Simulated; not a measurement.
# Mg6Ce2, r2SCAN +U: a self-consistent calculation at fixed positions

Program: an electronic-structure code (development build), plane waves with its own PAW datasets. The cell is strained, with displaced atoms. It was generated, and needn't be a real material.

## Input

Lengths are in Å, energies in eV and positions fractional. Keys for the starting density, mixing and convergence are left out.

```yaml
crystal:
  lattice:
    - [-3.797, 0.015663, 3.781462]
    - [3.825229, 0.143461, 3.809692]
    - [0.127798, 7.687668, 0.159123]
  atoms:
    - { symbol: Mg, position: [0.017552, 0.490078, 0.241876], spin: 0.0 }
    - { symbol: Mg, position: [0.523272, 0.00901, 0.778385], spin: 0.0 }
    - { symbol: Mg, position: [0.017525, 0.530588, 0.745172], spin: 0.0 }
    - { symbol: Mg, position: [0.461393, 0.942173, 0.232893], spin: 0.0 }
    - { symbol: Mg, position: [0.001478, 0.958677, 0.500646], spin: 0.0 }
    - { symbol: Mg, position: [0.517451, 0.5211, 0.981201], spin: 0.0 }
    - { symbol: Ce, position: [0.001317, 0.035686, 0.016674], spin: 1.0 }
    - { symbol: Ce, position: [0.491606, 0.498957, 0.531863], spin: -1.0 }
kpoints:
  mp_grid: { grid: [4, 4, 3], shift: [0.5, 0.0, 0.5] }
magnetization:
  spin_polarized: true
scf:
  occupations: { method: fermi_dirac }
hamiltonian:
  pseudopotentials: { kind: paw }
  xc: r2scan
  hubbard: { projectors: atomic, sites: [{ species: Ce, l: f, u_eff: 2.25 }] }
basis:
  ecutwfc: 500
```

## Result

- Free energy: -24737.4130 eV per cell, -3092.1766 eV per atom (its zero depends on the PAW datasets)
- Energy extrapolated to zero smearing: -24737.3460 eV per cell
- Valence electrons: 84
- k-points at the start of the run: 24
- Spin: collinear
- Total spin moment of the cell: about 0.0 μB

Electrons near each atom are the smooth valence density's integral over a sphere (radii in Å: Mg 1.40, Ce 1.40). The spheres may overlap, only waves up to 11 Å⁻¹ are summed, and the values aren't ionic charges. The spin moments are the program's own, from other spheres that don't overlap.

| Atom | Electrons | Spin moment, μB |
|---|---|---|
| Mg 1 | 8.85 | 0.01 |
| Mg 2 | 8.89 | 0.00 |
| Mg 3 | 8.92 | -0.01 |
| Mg 4 | 8.88 | 0.01 |
| Mg 5 | 8.78 | 0.00 |
| Mg 6 | 8.82 | 0.00 |
| Ce 7 | 9.33 | 1.09 |
| Ce 8 | 9.30 | -1.09 |

Long-wave Fourier components of the smooth valence density, as its integral over the cell times exp(-iG·r), in electrons:

| h k l | d, Å | Re | Im |
|---|---|---|---|
| 0 0 1 | 7.679 | 2.93 | 2.02 |
| 0 1 0 | 5.393 | -0.83 | 5.14 |
| 1 0 0 | 5.359 | 0.31 | -2.40 |
| 0 1 1 | 4.528 | 1.57 | -5.18 |
| 1 0 1 | 4.407 | -7.25 | -1.96 |
| 1 0 -1 | 4.382 | -0.93 | 4.50 |
| 0 1 -1 | 4.308 | -0.87 | 0.11 |
| 0 0 2 | 3.840 | -3.12 | -2.27 |
| 1 -1 0 | 3.809 | -3.28 | 2.09 |
| 1 1 0 | 3.793 | -1.84 | -1.19 |
| 1 -1 -1 | 3.459 | -4.27 | 1.99 |
| 1 1 1 | 3.458 | -9.86 | -4.86 |
| 1 -1 1 | 3.369 | 0.10 | 4.71 |
| 1 1 -1 | 3.346 | 5.34 | -6.00 |

This state isn't known to be the ground state. An open f shell has many self-consistent states, and a run often ends in a higher one.
